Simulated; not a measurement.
# Ag5S4PCl2, PBE: a self-consistent calculation at fixed positions

Program: an electronic-structure code (development build), plane waves with its own PAW datasets. The cell is strained, with displaced atoms. It was generated, and needn't be a real material.

## Input

Lengths are in Å, energies in eV and positions fractional. Keys for the starting density, mixing and convergence are left out.

```yaml
crystal:
  lattice:
    - [-7.467889, 0.083013, -0.148881]
    - [0.126068, 0.007527, 6.373554]
    - [0.000718, 5.6087, 3.19345]
  atoms:
    - { symbol: Ag, position: [0.511688, 0.394935, 0.97104] }
    - { symbol: Ag, position: [0.745847, 0.704634, 0.428184] }
    - { symbol: Ag, position: [0.192095, 0.070215, 0.647295] }
    - { symbol: Ag, position: [0.226634, 0.728124, 0.327337] }
    - { symbol: Ag, position: [0.760301, 0.054406, 0.599758] }
    - { symbol: S, position: [0.985757, 0.414565, 0.700227] }
    - { symbol: S, position: [0.962878, 0.142841, 0.322606] }
    - { symbol: P, position: [0.006738, 0.450496, 0.027267] }
    - { symbol: S, position: [0.22283, 0.60697, 0.041128] }
    - { symbol: S, position: [0.756994, 0.657434, 0.967028] }
    - { symbol: Cl, position: [0.510651, 0.956243, 0.27765] }
    - { symbol: Cl, position: [0.50312, 0.305559, 0.623847] }
kpoints:
  mp_grid: { grid: [3, 3, 3], shift: [0.5, 0.5, 0.0] }
magnetization:
  spin_polarized: false
scf:
  occupations: { method: fermi_dirac }
  lower_state_search: "off"
hamiltonian:
  pseudopotentials: { kind: paw }
  xc: pbe
basis:
  ecutwfc: 420
```

## Result

- Free energy: -44476.9662 eV per cell, -3706.4138 eV per atom (its zero depends on the PAW datasets)
- Energy extrapolated to zero smearing: -44476.9660 eV per cell
- Valence electrons: 138
- k-points at the start of the run: 14
- Spin: not polarised

Electrons near each atom are the smooth valence density's integral over a sphere (radii in Å: Ag 1.40, S 1.32, P 1.39, Cl 1.28). The spheres may overlap, only waves up to 11 Å⁻¹ are summed, and the values aren't ionic charges.

| Atom | Electrons |
|---|---|
| Ag 1 | 18.03 |
| Ag 2 | 18.03 |
| Ag 3 | 17.87 |
| Ag 4 | 18.02 |
| Ag 5 | 18.21 |
| S 6 | 5.27 |
| S 7 | 5.77 |
| P 8 | 5.56 |
| S 9 | 5.71 |
| S 10 | 5.37 |
| Cl 11 | 6.34 |
| Cl 12 | 6.22 |

Long-wave Fourier components of the smooth valence density, as its integral over the cell times exp(-iG·r), in electrons:

| h k l | d, Å | Re | Im |
|---|---|---|---|
| 1 0 0 | 7.462 | -4.98 | 4.79 |
| 0 0 1 | 5.604 | -25.8 | 1.91 |
| 0 1 1 | 5.545 | -2.00 | -1.21 |
| 0 1 0 | 5.531 | 3.35 | 5.37 |
| 1 -1 0 | 4.543 | 10.4 | -6.67 |
| 1 0 1 | 4.530 | -20.5 | -8.64 |
| 1 -1 -1 | 4.502 | -8.71 | -28.5 |
| 1 0 -1 | 4.434 | -9.14 | -11.6 |
| 1 1 1 | 4.401 | 10.7 | 5.41 |
| 1 1 0 | 4.350 | 10.3 | 6.44 |
| 2 0 0 | 3.731 | -27.9 | -14.4 |
| 0 1 2 | 3.227 | -49.0 | -27.0 |
| 0 1 -1 | 3.218 | -57.2 | -21.4 |
| 0 2 1 | 3.185 | 8.07 | 52.9 |

This state isn't known to be the ground state.
